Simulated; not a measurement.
# ZnO4PC3H4, a composed functional: a self-consistent calculation at fixed positions

Program: an electronic-structure code (development build), plane waves with its own PAW datasets. The cell is a crystal's, with a point defect. It was generated, and needn't be a real material.

## Input

Lengths are in Å, energies in eV and positions fractional. Keys for the starting density, mixing and convergence are left out.

```yaml
crystal:
  lattice:
    - [3.954962, 2.98263, 0.006623]
    - [4.01501, -3.058739, 0.016411]
    - [2.067888, -0.010221, -5.985691]
  atoms:
    - { symbol: Zn, position: [0.990596, 0.000867, 0.003677] }
    - { symbol: O, position: [0.81161, 0.210235, 0.743153] }
    - { symbol: O, position: [0.800671, 0.186882, 0.255299] }
    - { symbol: P, position: [0.387689, 0.429209, 0.597356] }
    - { symbol: C, position: [0.586392, 0.595723, 0.412] }
    - { symbol: H, position: [0.233531, 0.536033, 0.672203] }
    - { symbol: H, position: [0.454205, 0.772025, 0.325362] }
    - { symbol: H, position: [0.304762, 0.303138, 0.49463] }
    - { symbol: H, position: [0.699395, 0.706433, 0.497843] }
    - { symbol: C, position: [0.545383, 0.195766, 0.76436] }
    - { symbol: C, position: [0.810304, 0.45408, 0.240548] }
    - { symbol: O, position: [0.405898, 0.013987, 0.914495] }
    - { symbol: O, position: [0.988938, 0.591353, 0.094383] }
kpoints:
  mp_grid: { grid: [4, 4, 3], shift: [0.0, 0.0, 0.0] }
magnetization:
  spin_polarized: false
scf:
  occupations: { method: fermi_dirac }
  lower_state_search: "off"
hamiltonian:
  pseudopotentials: { kind: paw }
  xc: { exchange: { slater: 0.31, b88: 0.69 }, correlation: lda }
basis:
  ecutwfc: 420
```

## Result

- Free energy: -7174.4129 eV per cell, -551.8779 eV per atom (its zero depends on the PAW datasets)
- Energy extrapolated to zero smearing: -7174.3458 eV per cell
- Valence electrons: 57
- k-points at the start of the run: 26
- Spin: not polarised

Electrons near each atom are the smooth valence density's integral over a sphere (radii in Å: Zn 1.40, O 0.95, P 1.39, C 1.06, H 0.66). The spheres may overlap, only waves up to 11 Å⁻¹ are summed, and the values aren't ionic charges.

| Atom | Electrons |
|---|---|
| Zn 1 | 11.63 |
| O 2 | 5.91 |
| O 3 | 5.86 |
| P 4 | 7.43 |
| C 5 | 4.90 |
| H 6 | 1.27 |
| H 7 | 0.89 |
| H 8 | 0.95 |
| H 9 | 0.75 |
| C 10 | 5.47 |
| C 11 | 5.13 |
| O 12 | 5.87 |
| O 13 | 5.90 |

Long-wave Fourier components of the smooth valence density, as its integral over the cell times exp(-iG·r), in electrons:

| h k l | d, Å | Re | Im |
|---|---|---|---|
| 0 0 1 | 5.992 | 11.6 | -0.08 |
| 0 1 0 | 4.760 | 5.67 | -10.3 |
| 1 0 0 | 4.670 | 6.27 | 10.1 |
| 0 1 1 | 4.158 | 21.4 | 7.94 |
| 1 0 1 | 4.110 | 20.6 | -8.94 |
| 1 1 1 | 3.792 | -4.96 | 0.77 |
| 1 1 0 | 3.770 | 11.3 | 0.21 |
| 0 1 -1 | 3.407 | 8.39 | -4.98 |
| 1 0 -1 | 3.367 | 7.96 | 5.59 |
| 1 -1 0 | 3.020 | -3.03 | -0.86 |
| 0 0 2 | 2.996 | 1.39 | -0.12 |
| 1 1 2 | 2.835 | 3.76 | -0.18 |
| 1 1 -1 | 2.807 | 4.82 | 0.88 |
| 0 1 2 | 2.803 | 6.30 | 18.2 |

This state isn't known to be the ground state.
